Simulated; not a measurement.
# F6TiAgMo4N2, a composed functional: a self-consistent calculation at fixed positions

Program: an electronic-structure code (development build), plane waves with its own PAW datasets. The cell is a stack of two films. It was generated, and needn't be a real material.

## Input

Lengths are in Å, energies in eV and positions fractional. Keys for the starting density, mixing and convergence are left out.

```yaml
crystal:
  lattice:
    - [5.432199, -0.025564, 0.145415]
    - [-2.075758, -4.337729, -0.037329]
    - [0.229064, -0.03749, 8.455019]
  atoms:
    - { symbol: F, position: [0.294327, 0.016432, 0.46996] }
    - { symbol: F, position: [0.894777, 0.239978, 0.374257] }
    - { symbol: Ti, position: [0.089274, 0.618909, 0.42186] }
    - { symbol: F, position: [0.379571, 0.637052, 0.282887] }
    - { symbol: F, position: [0.80422, 0.603701, 0.559533] }
    - { symbol: F, position: [0.502237, 0.139224, 0.042036] }
    - { symbol: F, position: [0.968035, 0.720939, 0.208258] }
    - { symbol: Ag, position: [0.736717, 0.933106, 0.12272] }
    - { symbol: Mo, position: [0.165611, 0.554497, 0.938662] }
    - { symbol: Mo, position: [0.552232, 0.250422, 0.847518] }
    - { symbol: Mo, position: [0.364718, 0.654817, 0.65013] }
    - { symbol: Mo, position: [0.964966, 0.949914, 0.746212] }
    - { symbol: "N", position: [0.573524, 0.75772, 0.83647] }
    - { symbol: "N", position: [0.954438, 0.448806, 0.743649] }
kpoints:
  mp_grid: { grid: [4, 4, 2], shift: [0.0, 0.0, 0.5] }
magnetization:
  spin_polarized: false
scf:
  occupations: { method: fermi_dirac, width: 0.1024 }
  lower_state_search: "off"
hamiltonian:
  pseudopotentials: { kind: paw }
  xc: { exchange: r2scan, correlation: pbe }
basis:
  ecutwfc: 500
```

## Result

- Free energy: -35600.0690 eV per cell, -2542.8621 eV per atom (its zero depends on the PAW datasets)
- Energy extrapolated to zero smearing: -35599.9621 eV per cell
- Valence electrons: 139
- k-points at the start of the run: 16
- Spin: not polarised

Electrons near each atom are the smooth valence density's integral over a sphere (radii in Å: F 0.96, Ti 1.40, Ag 1.40, Mo 1.40, N 1.02). The spheres may overlap, only waves up to 11 Å⁻¹ are summed, and the values aren't ionic charges.

| Atom | Electrons |
|---|---|
| F 1 | 6.78 |
| F 2 | 6.81 |
| Ti 3 | 12.60 |
| F 4 | 6.77 |
| F 5 | 6.83 |
| F 6 | 6.95 |
| F 7 | 6.75 |
| Ag 8 | 18.08 |
| Mo 9 | 12.67 |
| Mo 10 | 13.16 |
| Mo 11 | 12.96 |
| Mo 12 | 12.47 |
| N 13 | 5.05 |
| N 14 | 4.97 |

Long-wave Fourier components of the smooth valence density, as its integral over the cell times exp(-iG·r), in electrons:

| h k l | d, Å | Re | Im |
|---|---|---|---|
| 0 0 1 | 8.446 | 5.92 | 11.0 |
| 1 0 0 | 4.906 | 6.39 | 3.01 |
| 0 1 0 | 4.347 | -1.49 | 22.9 |
| 1 0 1 | 4.342 | -6.84 | 7.88 |
| 1 -1 0 | 4.288 | -16.4 | 11.0 |
| 0 0 2 | 4.223 | -5.84 | 2.83 |
| 1 0 -1 | 4.149 | -20.5 | 18.6 |
| 1 -1 1 | 3.882 | 10.3 | 13.4 |
| 0 1 1 | 3.879 | 17.9 | -16.1 |
| 0 1 -1 | 3.852 | 7.37 | -0.13 |
| 1 -1 -1 | 3.767 | -4.53 | 4.10 |
| 1 0 2 | 3.287 | 11.6 | -2.99 |
| 1 0 -2 | 3.121 | -20.9 | -12.2 |
| 1 -1 2 | 3.067 | -6.29 | -26.9 |

This state isn't known to be the ground state.
